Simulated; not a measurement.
# S2KGd, PBEsol with spin-orbit coupling: a self-consistent calculation at fixed positions

Program: an electronic-structure code (development build), plane waves with its own PAW datasets. The cell is a crystal's, with a point defect. It was generated, and needn't be a real material.

## Input

Lengths are in Å, energies in eV and positions fractional. Keys for the starting density, mixing and convergence are left out.

```yaml
crystal:
  lattice:
    - [2.069674, 3.584372, 3.8e-05]
    - [-2.069461, 3.584249, -4.3e-05]
    - [7.4e-05, -2.389546, 7.421197]
  atoms:
    - { symbol: S, position: [0.234738, 0.234643, 0.708297] }
    - { symbol: S, position: [0.767891, 0.763752, 0.295174] }
    - { symbol: K, position: [0.483083, 0.508551, 0.495213] }
    - { symbol: Gd, position: [0.008416, 0.992299, 0.999991], spin: 7, spin_axis: [0.50004, 0.866, 1.0e-05] }
kpoints:
  mp_grid: { grid: [5, 5, 3], shift: [0.5, 0.5, 0.0] }
magnetization:
  noncollinear: true
  spin_orbit: true
scf:
  occupations: { method: fermi_dirac }
hamiltonian:
  pseudopotentials: { kind: paw_fr }
  xc: pbesol
basis:
  ecutwfc: 420
```

## Result

- Free energy: -12528.1692 eV per cell, -3132.0423 eV per atom (its zero depends on the PAW datasets)
- Energy extrapolated to zero smearing: -12528.1474 eV per cell
- Valence electrons: 39
- k-points at the start of the run: 75
- Spin: spinor wavefunctions
- Total spin moment of the cell: about (0.0, 0.2, -6.9) μB

Electrons near each atom are the smooth valence density's integral over a sphere (radii in Å: S 1.32, K 1.40, Gd 1.40). The spheres may overlap, only waves up to 11 Å⁻¹ are summed, and the values aren't ionic charges. The spin moments are the program's own, under a smooth weight round each atom that overlaps its neighbours', so an atom can show some of a neighbour's spin and they needn't add up to the total.

| Atom | Electrons | Spin moment (x, y, z), μB |
|---|---|---|
| S 1 | 5.17 | 0.00, 0.00, 0.03 |
| S 2 | 5.18 | 0.00, 0.00, 0.03 |
| K 3 | 8.02 | 0.00, 0.00, 0.00 |
| Gd 4 | 15.42 | 0.01, 0.16, -6.54 |

Long-wave Fourier components of the smooth valence density, as its integral over the cell times exp(-iG·r), in electrons:

| h k l | d, Å | Re | Im |
|---|---|---|---|
| 0 0 1 | 7.421 | 5.03 | -0.21 |
| 0 0 2 | 3.711 | 11.7 | 0.50 |
| 1 0 0 | 3.539 | 6.61 | -1.24 |
| 0 1 0 | 3.539 | 6.51 | 0.89 |
| 1 1 -1 | 3.539 | 6.42 | -0.18 |
| 1 0 -1 | 3.412 | 10.7 | -0.20 |
| 0 1 -1 | 3.412 | 10.7 | -0.02 |
| 1 1 0 | 3.412 | 10.7 | 0.27 |
| 1 0 1 | 3.014 | 20.4 | 0.04 |
| 0 1 1 | 3.014 | 20.5 | 0.35 |
| 1 1 -2 | 3.014 | 20.5 | 0.01 |
| 0 1 -2 | 2.792 | 6.95 | 1.06 |
| 1 0 -2 | 2.792 | 6.87 | -0.72 |
| 1 1 1 | 2.792 | 7.00 | -0.46 |

This state isn't known to be the ground state.
